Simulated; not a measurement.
# B2C3, a composed functional: a self-consistent calculation at fixed positions

Program: an electronic-structure code (development build), plane waves with its own PAW datasets. The cell is a known structure type with other elements put in, at an estimated volume. It was generated, and needn't be a real material.

## Input

Lengths are in Å, energies in eV and positions fractional. Keys for the starting density, mixing and convergence are left out.

```yaml
crystal:
  lattice:
    - [2.100033, 2.043087, 0.0]
    - [2.100033, -2.043087, 0.0]
    - [-1.066813, 0.0, -4.202048]
  atoms:
    - { symbol: B, position: [0.8087, 0.8087, 0.2011] }
    - { symbol: B, position: [0.1913, 0.1913, 0.7989] }
    - { symbol: C, position: [0.2989, 0.2989, 0.2615] }
    - { symbol: C, position: [0.7011, 0.7011, 0.7385] }
    - { symbol: C, position: [0.5, 0.5, 0.5] }
kpoints:
  mp_grid: { grid: [6, 6, 4], shift: [0.5, 0.5, 0.5] }
magnetization:
  spin_polarized: false
scf:
  occupations: { method: fermi_dirac }
  lower_state_search: "off"
hamiltonian:
  pseudopotentials: { kind: paw }
  xc: { exchange: { slater: 0.7, rpw86: 0.3 }, correlation: pbesol }
basis:
  ecutwfc: 420
```

## Result

- Free energy: -1019.9505 eV per cell, -203.9901 eV per atom (its zero depends on the PAW datasets)
- Energy extrapolated to zero smearing: -1019.9334 eV per cell
- Valence electrons: 18
- k-points at the start of the run: 42
- Spin: not polarised

Electrons near each atom are the smooth valence density's integral over a sphere (radii in Å: B 1.15, C 1.06). The spheres may overlap, only waves up to 11 Å⁻¹ are summed, and the values aren't ionic charges.

| Atom | Electrons |
|---|---|
| B 1 | 2.52 |
| B 2 | 2.52 |
| C 3 | 4.61 |
| C 4 | 4.61 |
| C 5 | 5.49 |

Long-wave Fourier components of the smooth valence density, as its integral over the cell times exp(-iG·r), in electrons:

| h k l | d, Å | Re | Im |
|---|---|---|---|
| 0 0 1 | 4.202 | -2.29 | 0.00 |
| 0 1 0 | 2.884 | -2.73 | 0.00 |
| 1 0 0 | 2.884 | -2.73 | 0.00 |
| 0 1 -1 | 2.599 | 4.39 | 0.00 |
| 1 0 -1 | 2.599 | 4.39 | 0.00 |
| 0 1 1 | 2.205 | -0.12 | 0.00 |
| 1 0 1 | 2.205 | -0.12 | 0.00 |
| 0 0 2 | 2.101 | -2.13 | 0.00 |
| 1 -1 0 | 2.043 | 4.96 | 0.00 |
| 1 1 -1 | 2.039 | -3.53 | 0.00 |
| 1 1 0 | 2.035 | -1.33 | 0.00 |
| 0 1 -2 | 1.859 | -1.35 | 0.00 |
| 1 0 -2 | 1.859 | -1.35 | 0.00 |
| 1 -1 1 | 1.837 | -1.16 | 0.00 |

This state isn't known to be the ground state.
